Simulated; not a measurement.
# DyH2Sn2Al2Sr3, PBE: a self-consistent calculation at fixed positions

Program: an electronic-structure code (development build), plane waves with its own PAW datasets. The cell is a stack of two films. It was generated, and needn't be a real material.

## Input

Lengths are in Å, energies in eV and positions fractional. Keys for the starting density, mixing and convergence are left out.

```yaml
crystal:
  lattice:
    - [5.618102, -0.006211, -0.001644]
    - [0.522795, 3.994979, -0.047538]
    - [-0.003482, -0.142196, 12.144625]
  atoms:
    - { symbol: Dy, position: [0.726345, 0.865982, 0.067029] }
    - { symbol: H, position: [0.034207, 0.700066, 0.088284] }
    - { symbol: H, position: [0.320704, 0.029806, 0.038034] }
    - { symbol: Sn, position: [0.228536, 0.16104, 0.925323] }
    - { symbol: Sn, position: [0.71645, 0.631207, 0.5745] }
    - { symbol: Al, position: [0.711611, 0.157137, 0.239604] }
    - { symbol: Al, position: [0.74478, 0.107405, 0.4428] }
    - { symbol: Sr, position: [0.210886, 0.623433, 0.343797] }
    - { symbol: Sr, position: [0.235369, 0.159963, 0.633937] }
    - { symbol: Sr, position: [0.730389, 0.628902, 0.864206] }
kpoints:
  mp_grid: { grid: [3, 5, 2], shift: [0.5, 0.5, 0.5] }
magnetization:
  spin_polarized: false
scf:
  occupations: { method: fermi_dirac }
  lower_state_search: "off"
hamiltonian:
  pseudopotentials: { kind: paw }
  xc: pbe
basis:
  ecutwfc: 420
```

## Result

- Free energy: -34387.1185 eV per cell, -3438.7118 eV per atom (its zero depends on the PAW datasets)
- Energy extrapolated to zero smearing: -34386.7022 eV per cell
- Valence electrons: 86
- k-points at the start of the run: 15
- Spin: not polarised

Electrons near each atom are the smooth valence density's integral over a sphere (radii in Å: Dy 1.40, H 0.66, Sn 1.40, Al 1.40, Sr 1.40). The spheres may overlap, only waves up to 11 Å⁻¹ are summed, and the values aren't ionic charges.

| Atom | Electrons |
|---|---|
| Dy 1 | 18.27 |
| H 2 | 0.68 |
| H 3 | 0.76 |
| Sn 4 | 12.43 |
| Sn 5 | 12.42 |
| Al 6 | 2.17 |
| Al 7 | 2.18 |
| Sr 8 | 7.98 |
| Sr 9 | 8.01 |
| Sr 10 | 8.17 |

Long-wave Fourier components of the smooth valence density, as its integral over the cell times exp(-iG·r), in electrons:

| h k l | d, Å | Re | Im |
|---|---|---|---|
| 0 0 1 | 12.142 | 11.7 | 6.05 |
| 0 0 2 | 6.071 | 21.7 | -6.01 |
| 1 0 0 | 5.571 | -1.76 | 12.4 |
| 1 0 1 | 5.069 | 2.73 | 4.80 |
| 1 0 -1 | 5.059 | -3.21 | 6.81 |
| 1 0 2 | 4.110 | 17.5 | 15.1 |
| 1 0 -2 | 4.100 | -21.7 | 7.20 |
| 0 0 3 | 4.047 | 10.1 | 10.2 |
| 0 1 0 | 3.995 | 5.39 | 12.6 |
| 0 1 -1 | 3.821 | 8.78 | 4.01 |
| 0 1 1 | 3.768 | 24.8 | -1.79 |
| 1 1 0 | 3.464 | -28.5 | -6.95 |
| 0 1 -2 | 3.374 | -1.08 | 12.9 |
| 1 1 -1 | 3.348 | -33.0 | 13.9 |

This state isn't known to be the ground state.
